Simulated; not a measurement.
# Sn4S8, r2SCAN: a self-consistent calculation at fixed positions

Program: an electronic-structure code (development build), plane waves with its own PAW datasets. The cell is a slab in vacuum. It was generated, and needn't be a real material.

## Input

Lengths are in Å, energies in eV and positions fractional. Keys for the starting density, mixing and convergence are left out.

```yaml
crystal:
  lattice:
    - [5.05138, 0.0, 0.0]
    - [0.15861, 3.57977, 0.0]
    - [0.0, 0.0, 21.540781]
  atoms:
    - { symbol: Sn, position: [0.936734, 0.671692, 0.080525] }
    - { symbol: Sn, position: [0.964081, 0.207514, 0.219799] }
    - { symbol: Sn, position: [0.036962, 0.665263, 0.362243] }
    - { symbol: Sn, position: [0.980509, 0.241621, 0.497357] }
    - { symbol: S, position: [0.710909, 0.262426, 0.025518] }
    - { symbol: S, position: [0.706735, 0.714519, 0.164495] }
    - { symbol: S, position: [0.699028, 0.284921, 0.325617] }
    - { symbol: S, position: [0.775188, 0.798087, 0.481859] }
    - { symbol: S, position: [0.228213, 0.202244, 0.128992] }
    - { symbol: S, position: [0.318121, 0.814622, 0.258726] }
    - { symbol: S, position: [0.253888, 0.24892, 0.407355] }
    - { symbol: S, position: [0.334239, 0.766317, 0.552859] }
kpoints:
  mp_grid: { grid: [4, 5, 1], shift: [0.5, 0.5, 0.0] }
magnetization:
  spin_polarized: false
scf:
  occupations: { method: fermi_dirac, width: 0.0825 }
  lower_state_search: "off"
hamiltonian:
  pseudopotentials: { kind: paw }
  xc: r2scan
basis:
  ecutwfc: 500
```

## Result

- Free energy: -31395.3264 eV per cell, -2616.2772 eV per atom (its zero depends on the PAW datasets)
- Energy extrapolated to zero smearing: -31395.3014 eV per cell
- Valence electrons: 104
- k-points at the start of the run: 10
- Spin: not polarised

Electrons near each atom are the smooth valence density's integral over a sphere (radii in Å: Sn 1.40, S 1.32). The spheres may overlap, only waves up to 11 Å⁻¹ are summed, and the values aren't ionic charges.

| Atom | Electrons |
|---|---|
| Sn 1 | 12.68 |
| Sn 2 | 12.41 |
| Sn 3 | 12.65 |
| Sn 4 | 12.90 |
| S 5 | 5.38 |
| S 6 | 5.69 |
| S 7 | 5.37 |
| S 8 | 6.02 |
| S 9 | 5.51 |
| S 10 | 5.35 |
| S 11 | 5.82 |
| S 12 | 5.13 |

Long-wave Fourier components of the smooth valence density, as its integral over the cell times exp(-iG·r), in electrons:

| h k l | d, Å | Re | Im |
|---|---|---|---|
| 0 0 1 | 21.541 | -14.5 | -54.3 |
| 0 0 2 | 10.770 | 11.4 | -6.85 |
| 0 0 3 | 7.180 | -13.1 | -11.5 |
| 0 0 4 | 5.385 | 5.39 | -8.09 |
| 1 0 0 | 5.046 | 36.1 | 5.85 |
| 1 0 1 | 4.913 | -3.12 | -11.2 |
| 1 0 -1 | 4.913 | -8.69 | 30.1 |
| 1 0 2 | 4.570 | 10.5 | 4.10 |
| 1 0 -2 | 4.570 | 0.23 | 5.48 |
| 0 0 5 | 4.308 | -7.46 | 0.65 |
| 1 0 3 | 4.129 | -3.90 | -10.9 |
| 1 0 -3 | 4.129 | -11.3 | 9.11 |
| 1 0 4 | 3.682 | 2.99 | 7.23 |
| 1 0 -4 | 3.682 | 0.75 | 8.62 |

This state isn't known to be the ground state.
